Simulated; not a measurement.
# Ru2, PBE: a self-consistent calculation at fixed positions

Program: an electronic-structure code (development build), plane waves with its own PAW datasets. The cell is strained, with displaced atoms. It was generated, and needn't be a real material.

## Input

Lengths are in Å, energies in eV and positions fractional. Keys for the starting density, mixing and convergence are left out.

```yaml
crystal:
  lattice:
    - [1.345128, 2.290118, 0.037387]
    - [-1.260502, 2.241259, 0.017555]
    - [0.031383, 0.050197, 4.18874]
  atoms:
    - { symbol: Ru, position: [0.395446, 0.201567, 0.262731] }
    - { symbol: Ru, position: [0.762892, 0.61483, 0.792767] }
kpoints:
  mp_grid: { grid: [8, 8, 4], shift: [0.5, 0.5, 0.5] }
magnetization:
  spin_polarized: false
scf:
  occupations: { method: fermi_dirac }
  lower_state_search: "off"
hamiltonian:
  pseudopotentials: { kind: paw }
  xc: pbe
basis:
  ecutwfc: 420
```

## Result

- Free energy: -11756.5256 eV per cell, -5878.2628 eV per atom (its zero depends on the PAW datasets)
- Energy extrapolated to zero smearing: -11756.4963 eV per cell
- Valence electrons: 32
- k-points at the start of the run: 128
- Spin: not polarised

Electrons near each atom are the smooth valence density's integral over a sphere (radii in Å: Ru 1.40). The spheres may overlap, only waves up to 11 Å⁻¹ are summed, and the values aren't ionic charges.

| Atom | Electrons |
|---|---|
| Ru 1 | 15.86 |
| Ru 2 | 15.86 |

Long-wave Fourier components of the smooth valence density, as its integral over the cell times exp(-iG·r), in electrons:

| h k l | d, Å | Re | Im |
|---|---|---|---|
| 0 0 1 | 4.188 | 2.27 | -0.40 |
| 1 0 0 | 2.295 | -5.05 | 2.74 |
| 1 1 0 | 2.264 | -10.7 | -0.85 |
| 0 1 0 | 2.222 | -3.04 | -1.98 |
| 0 0 2 | 2.094 | -11.4 | 4.15 |
| 1 0 1 | 2.034 | -8.77 | 6.97 |
| 1 1 1 | 2.012 | 6.45 | -0.61 |
| 1 0 -1 | 1.992 | 9.40 | -3.15 |
| 1 1 -1 | 1.972 | -7.68 | -1.99 |
| 0 1 -1 | 1.963 | 7.57 | 7.07 |
| 0 1 1 | 1.962 | -10.1 | -4.28 |
| 1 0 2 | 1.566 | 1.03 | -1.17 |
| 1 1 2 | 1.556 | 5.76 | -1.59 |
| 1 0 -2 | 1.528 | 3.66 | -0.55 |

This state isn't known to be the ground state.
